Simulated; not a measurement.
# S8Cr5Tl, a composed functional: a self-consistent calculation at fixed positions

Program: an electronic-structure code (development build), plane waves with its own PAW datasets. The cell is a known structure type with other elements put in, at an estimated volume. It was generated, and needn't be a real material.

## Input

Lengths are in Å, energies in eV and positions fractional. Keys for the starting density, mixing and convergence are left out.

```yaml
crystal:
  lattice:
    - [0.0, 3.4628, 0.0]
    - [9.007694, -1.7314, 0.0]
    - [2.186096, 0.0, -8.332909]
  atoms:
    - { symbol: S, position: [0.9262, 0.8524, 0.6613] }
    - { symbol: S, position: [0.0738, 0.1476, 0.3387] }
    - { symbol: Cr, position: [0.7954, 0.5908, 0.8336] }
    - { symbol: Cr, position: [0.2046, 0.4092, 0.1664] }
    - { symbol: S, position: [0.6681, 0.3362, 0.007] }
    - { symbol: S, position: [0.3319, 0.6638, 0.993] }
    - { symbol: Cr, position: [0.1571, 0.3142, 0.5181] }
    - { symbol: Cr, position: [0.8429, 0.6858, 0.4819] }
    - { symbol: S, position: [0.585, 0.17, 0.6789] }
    - { symbol: S, position: [0.415, 0.83, 0.3211] }
    - { symbol: S, position: [0.2604, 0.5208, 0.6575] }
    - { symbol: S, position: [0.7396, 0.4792, 0.3425] }
    - { symbol: Cr, position: [0.5, 0.0, 0.5] }
    - { symbol: Tl, position: [0.0, 0.0, 0.0] }
kpoints:
  mp_grid: { grid: [5, 2, 2], shift: [0.5, 0.0, 0.0] }
magnetization:
  spin_polarized: false
scf:
  occupations: { method: fermi_dirac }
  lower_state_search: "off"
hamiltonian:
  pseudopotentials: { kind: paw }
  xc: { exchange: pbe, correlation: lyp }
basis:
  ecutwfc: 420
```

## Result

- Free energy: -35552.2106 eV per cell, -2539.4436 eV per atom (its zero depends on the PAW datasets)
- Energy extrapolated to zero smearing: -35551.8323 eV per cell
- Valence electrons: 131
- k-points at the start of the run: 12
- Spin: not polarised

Electrons near each atom are the smooth valence density's integral over a sphere (radii in Å: S 1.32, Cr 1.40, Tl 1.40). The spheres may overlap, only waves up to 11 Å⁻¹ are summed, and the values aren't ionic charges.

| Atom | Electrons |
|---|---|
| S 1 | 5.43 |
| S 2 | 5.43 |
| Cr 3 | 13.40 |
| Cr 4 | 13.40 |
| S 5 | 5.34 |
| S 6 | 5.34 |
| Cr 7 | 13.39 |
| Cr 8 | 13.39 |
| S 9 | 5.36 |
| S 10 | 5.36 |
| S 11 | 5.42 |
| S 12 | 5.42 |
| Cr 13 | 13.46 |
| Tl 14 | 11.13 |

Long-wave Fourier components of the smooth valence density, as its integral over the cell times exp(-iG·r), in electrons:

| h k l | d, Å | Re | Im |
|---|---|---|---|
| 0 1 0 | 8.713 | -12.2 | 0.00 |
| 0 0 1 | 8.333 | -19.8 | 0.00 |
| 0 1 1 | 6.970 | -17.1 | 0.00 |
| 0 1 -1 | 5.379 | 1.81 | 0.00 |
| 0 2 0 | 4.356 | 11.6 | 0.00 |
| 0 2 1 | 4.339 | 30.6 | 0.00 |
| 0 1 2 | 4.196 | 1.11 | 0.00 |
| 0 0 2 | 4.167 | 27.0 | 0.00 |
| 0 2 -1 | 3.512 | -3.72 | 0.00 |
| 0 2 2 | 3.485 | 17.3 | 0.00 |
| 0 1 -2 | 3.435 | 27.5 | 0.00 |
| 1 0 0 | 3.396 | 11.1 | 0.00 |
| 1 -1 0 | 3.396 | 11.1 | 0.00 |
| 1 0 1 | 3.201 | -8.21 | 0.00 |

This state isn't known to be the ground state.
